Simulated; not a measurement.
# Ba2Cl4, a composed functional: a self-consistent calculation at fixed positions

Program: an electronic-structure code (development build), plane waves with its own PAW datasets. The cell is a known structure type with other elements put in, at an estimated volume. It was generated, and needn't be a real material.

## Input

Lengths are in Å, energies in eV and positions fractional. Keys for the starting density, mixing and convergence are left out.

```yaml
crystal:
  lattice:
    - [6.645018, 0.0, 0.0]
    - [0.0, 7.368028, 0.0]
    - [0.0, 0.0, 3.879783]
  atoms:
    - { symbol: Ba, position: [0.0, 0.0, 0.0] }
    - { symbol: Ba, position: [0.5, 0.5, 0.5] }
    - { symbol: Cl, position: [0.278, 0.362, 0.0] }
    - { symbol: Cl, position: [0.722, 0.638, 0.0] }
    - { symbol: Cl, position: [0.778, 0.138, 0.5] }
    - { symbol: Cl, position: [0.222, 0.862, 0.5] }
kpoints:
  mp_grid: { grid: [3, 3, 5], shift: [0.5, 0.0, 0.5] }
magnetization:
  spin_polarized: false
scf:
  occupations: { method: fermi_dirac }
  lower_state_search: "off"
hamiltonian:
  pseudopotentials: { kind: paw }
  xc: { exchange: r2scan, correlation: pbe }
basis:
  ecutwfc: 500
```

## Result

- Free energy: -16275.6762 eV per cell, -2712.6127 eV per atom (its zero depends on the PAW datasets)
- Energy extrapolated to zero smearing: -16275.6762 eV per cell
- Valence electrons: 48
- k-points at the start of the run: 12
- Spin: not polarised

Electrons near each atom are the smooth valence density's integral over a sphere (radii in Å: Ba 1.40, Cl 1.28). The spheres may overlap, only waves up to 11 Å⁻¹ are summed, and the values aren't ionic charges.

| Atom | Electrons |
|---|---|
| Ba 1 | 7.58 |
| Ba 2 | 7.58 |
| Cl 3 | 6.40 |
| Cl 4 | 6.40 |
| Cl 5 | 6.40 |
| Cl 6 | 6.40 |

Long-wave Fourier components of the smooth valence density, as the integral over the cell of the density times exp(-iG·r), in electrons:

| h k l | d, Å | Re | Im |
|---|---|---|---|
| 1 1 0 | 4.935 | 15.2 | 0.00 |
| 1 -1 0 | 4.935 | 15.2 | 0.00 |
| 0 2 0 | 3.684 | 6.68 | 0.00 |
| 0 1 1 | 3.433 | -2.39 | 0.00 |
| 0 1 -1 | 3.433 | -2.39 | 0.00 |
| 1 0 1 | 3.350 | 5.33 | 0.00 |
| 1 0 -1 | 3.350 | 5.33 | 0.00 |
| 2 0 0 | 3.322 | -6.97 | 0.00 |
| 1 2 0 | 3.222 | 15.4 | 0.00 |
| 1 -2 0 | 3.222 | -15.4 | 0.00 |
| 1 1 1 | 3.050 | -11.0 | 0.00 |
| 1 1 -1 | 3.050 | -11.0 | 0.00 |
| 1 -1 1 | 3.050 | 11.0 | 0.00 |
| 1 -1 -1 | 3.050 | 11.0 | 0.00 |

This state isn't known to be the ground state.
